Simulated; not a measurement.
# FeO4Cu2Li2, a composed functional: a self-consistent calculation at fixed positions

Program: an electronic-structure code (development build), plane waves with its own PAW datasets. The cell is a stack of two films. It was generated, and needn't be a real material.

## Input

Lengths are in Å, energies in eV and positions fractional. Keys for the starting density, mixing and convergence are left out.

```yaml
crystal:
  lattice:
    - [3.370071, 0.001076, -0.005489]
    - [-0.767862, -2.768768, 0.003977]
    - [-0.018294, -0.011083, 11.307696]
  atoms:
    - { symbol: Fe, position: [0.486619, 0.703043, 0.153944] }
    - { symbol: O, position: [0.142595, 0.043165, 0.071189] }
    - { symbol: O, position: [0.825126, 0.392036, 0.237373] }
    - { symbol: Cu, position: [0.805497, 0.38887, 0.381393] }
    - { symbol: Li, position: [0.205912, 0.073027, 0.817356] }
    - { symbol: Li, position: [0.712658, 0.559165, 0.757516] }
    - { symbol: O, position: [0.701358, 0.056872, 0.88908] }
    - { symbol: O, position: [0.197616, 0.570437, 0.687135] }
    - { symbol: Cu, position: [0.211112, 0.075563, 0.5502] }
kpoints:
  mp_grid: { grid: [6, 6, 2], shift: [0.5, 0.5, 0.0] }
magnetization:
  spin_polarized: false
scf:
  occupations: { method: methfessel_paxton, width: 0.085 }
  lower_state_search: "off"
hamiltonian:
  pseudopotentials: { kind: paw }
  xc: { exchange: { pbe: 0.84, rpbe: 0.16 }, correlation: vwn5 }
basis:
  ecutwfc: 420
```

## Result

- Free energy: -20538.4157 eV per cell, -2282.0462 eV per atom (its zero depends on the PAW datasets)
- Energy extrapolated to zero smearing: -20538.4150 eV per cell
- Valence electrons: 84
- k-points at the start of the run: 36
- Spin: not polarised

Electrons near each atom are the smooth valence density's integral over a sphere (radii in Å: Fe 1.40, O 0.95, Cu 1.40, Li 1.40). The spheres may overlap, only waves up to 11 Å⁻¹ are summed, and the values aren't ionic charges.

| Atom | Electrons |
|---|---|
| Fe 1 | 15.71 |
| O 2 | 5.43 |
| O 3 | 5.80 |
| Cu 4 | 19.23 |
| Li 5 | 3.91 |
| Li 6 | 3.95 |
| O 7 | 5.47 |
| O 8 | 5.66 |
| Cu 9 | 18.30 |

Long-wave Fourier components of the smooth valence density, as its integral over the cell times exp(-iG·r), in electrons:

| h k l | d, Å | Re | Im |
|---|---|---|---|
| 0 0 1 | 11.308 | -13.1 | -13.3 |
| 0 0 2 | 5.654 | 1.38 | -7.71 |
| 0 0 3 | 3.769 | -11.9 | -2.89 |
| 1 0 0 | 3.247 | 2.25 | -0.92 |
| 1 0 -1 | 3.123 | -29.0 | -0.01 |
| 1 0 1 | 3.119 | 4.21 | 8.79 |
| 0 0 4 | 2.827 | -17.0 | -2.87 |
| 1 0 -2 | 2.819 | 35.5 | -21.2 |
| 1 0 2 | 2.813 | -24.2 | -3.83 |
| 0 1 0 | 2.768 | -0.60 | -8.60 |
| 0 1 1 | 2.690 | 3.27 | 28.8 |
| 0 1 -1 | 2.688 | 2.02 | 1.17 |
| 0 1 2 | 2.488 | 34.5 | -18.3 |
| 0 1 -2 | 2.485 | 2.87 | 0.68 |

This state isn't known to be the ground state.
